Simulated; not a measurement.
# Pb6Yb2, PBE: a self-consistent calculation at fixed positions

Program: an electronic-structure code (development build), plane waves with its own PAW datasets. The cell matches entry 1538901 of the Crystallography Open Database, at 0.964 times its volume per atom.

## Input

Lengths are in Å, energies in eV and positions fractional. Keys for the starting density, mixing and convergence are left out.

```yaml
crystal:
  lattice:
    - [4.80736651, 4.80736651, 0.0]
    - [0.0, 4.80736651, 4.80736651]
    - [4.80736651, 0.0, 4.80736651]
  atoms:
    - { symbol: Pb, position: [0.0, 0.5, 0.0] }
    - { symbol: Pb, position: [0.5, 0.0, 0.5] }
    - { symbol: Pb, position: [0.0, 0.0, 0.5] }
    - { symbol: Pb, position: [0.5, 0.5, 0.0] }
    - { symbol: Pb, position: [0.0, 0.5, 0.5] }
    - { symbol: Pb, position: [0.5, 0.0, 0.0] }
    - { symbol: Yb, position: [0.0, 0.0, 0.0] }
    - { symbol: Yb, position: [0.5, 0.5, 0.5] }
kpoints:
  mp_grid: { grid: [3, 3, 3], shift: [0.0, 0.0, 0.0] }
magnetization:
  spin_polarized: true
scf:
  occupations: { method: fermi_dirac }
hamiltonian:
  pseudopotentials: { kind: paw }
  xc: pbe
basis:
  ecutwfc: 420
```

## Result

- Free energy: -99031.0047 eV per cell, -12378.8756 eV per atom (its zero depends on the PAW datasets)
- Energy extrapolated to zero smearing: -99030.8936 eV per cell
- Valence electrons: 132
- k-points at the start of the run: 4
- Spin: collinear, with every site's spin moment under 0.01 μB

Electrons near each atom are the smooth valence density's integral over a sphere (radii in Å: Pb 1.40, Yb 1.40). The spheres may overlap, only waves up to 11 Å⁻¹ are summed, and the values aren't ionic charges.

| Atom | Electrons |
|---|---|
| Pb 1 | 12.06 |
| Pb 2 | 12.06 |
| Pb 3 | 12.06 |
| Pb 4 | 12.06 |
| Pb 5 | 12.06 |
| Pb 6 | 12.06 |
| Yb 7 | 22.03 |
| Yb 8 | 22.03 |

Long-wave Fourier components of the smooth valence density, as its integral over the cell times exp(-iG·r), in electrons:

| h k l | d, Å | Re | Im |
|---|---|---|---|
| 0 1 1 | 4.807 | 19.0 | 0.00 |
| 1 0 1 | 4.807 | 19.0 | 0.00 |
| 1 1 0 | 4.807 | 19.0 | 0.00 |
| 1 2 1 | 3.399 | 18.1 | 0.00 |
| 2 1 1 | 3.399 | 18.1 | 0.00 |
| 0 1 -1 | 3.399 | 18.1 | 0.00 |
| 1 0 -1 | 3.399 | 18.1 | 0.00 |
| 1 1 2 | 3.399 | 18.1 | 0.00 |
| 1 -1 0 | 3.399 | 18.1 | 0.00 |
| 0 0 2 | 2.776 | 72.4 | 0.00 |
| 0 2 0 | 2.776 | 72.4 | 0.00 |
| 2 0 0 | 2.776 | 72.4 | 0.00 |
| 2 2 2 | 2.776 | 72.4 | 0.00 |
| 0 2 2 | 2.404 | 62.3 | 0.00 |

This state isn't known to be the ground state.
